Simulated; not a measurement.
# Se2Au2Nb2, PBEsol: a self-consistent calculation at fixed positions

Program: an electronic-structure code (development build), plane waves with its own PAW datasets. The cell is a known structure type with other elements put in, then strained and with its atoms displaced. It was generated, and needn't be a real material.

## Input

Lengths are in Å, energies in eV and positions fractional. Keys for the starting density, mixing and convergence are left out.

```yaml
crystal:
  lattice:
    - [4.353686, 0.088835, 0.036436]
    - [-2.09991, 3.828763, 0.019693]
    - [0.067678, 0.081311, 7.827074]
  atoms:
    - { symbol: Se, position: [0.283335, 0.653613, 0.785832] }
    - { symbol: Se, position: [0.602836, 0.368898, 0.260079] }
    - { symbol: Au, position: [0.252245, 0.607282, 0.279923] }
    - { symbol: Au, position: [0.649286, 0.307317, 0.773439] }
    - { symbol: Nb, position: [0.045705, 0.047804, 0.981663] }
    - { symbol: Nb, position: [0.967607, 0.978821, 0.524053] }
kpoints:
  mp_grid: { grid: [5, 5, 3], shift: [0.0, 0.0, 0.5] }
magnetization:
  spin_polarized: false
scf:
  occupations: { method: fermi_dirac }
  lower_state_search: "off"
hamiltonian:
  pseudopotentials: { kind: paw }
  xc: pbesol
basis:
  ecutwfc: 420
```

## Result

- Free energy: -45848.8177 eV per cell, -7641.4696 eV per atom (its zero depends on the PAW datasets)
- Energy extrapolated to zero smearing: -45848.6820 eV per cell
- Valence electrons: 96
- k-points at the start of the run: 38
- Spin: not polarised

Electrons near each atom are the smooth valence density's integral over a sphere (radii in Å: Se 1.40, Au 1.40, Nb 1.40). The spheres may overlap, only waves up to 11 Å⁻¹ are summed, and the values aren't ionic charges.

| Atom | Electrons |
|---|---|
| Se 1 | 15.15 |
| Se 2 | 15.24 |
| Au 3 | 18.05 |
| Au 4 | 18.02 |
| Nb 5 | 10.98 |
| Nb 6 | 10.87 |

Long-wave Fourier components of the smooth valence density, as its integral over the cell times exp(-iG·r), in electrons:

| h k l | d, Å | Re | Im |
|---|---|---|---|
| 0 0 1 | 7.825 | 1.74 | 2.88 |
| 0 0 2 | 3.913 | -33.7 | 15.7 |
| 0 1 0 | 3.870 | -14.9 | -4.73 |
| 1 0 0 | 3.859 | -4.60 | -8.13 |
| 1 -1 0 | 3.729 | -6.68 | -3.28 |
| 0 1 1 | 3.497 | 2.26 | 5.07 |
| 1 0 1 | 3.495 | -6.20 | -1.22 |
| 0 1 -1 | 3.442 | -2.17 | -12.9 |
| 1 0 -1 | 3.428 | 3.76 | -4.33 |
| 1 -1 1 | 3.373 | -0.57 | -7.37 |
| 1 -1 -1 | 3.361 | -2.08 | 4.78 |
| 1 0 2 | 2.782 | 33.6 | -0.20 |
| 0 1 2 | 2.779 | 33.5 | -5.76 |
| 0 1 -2 | 2.725 | 36.0 | 10.2 |

This state isn't known to be the ground state.
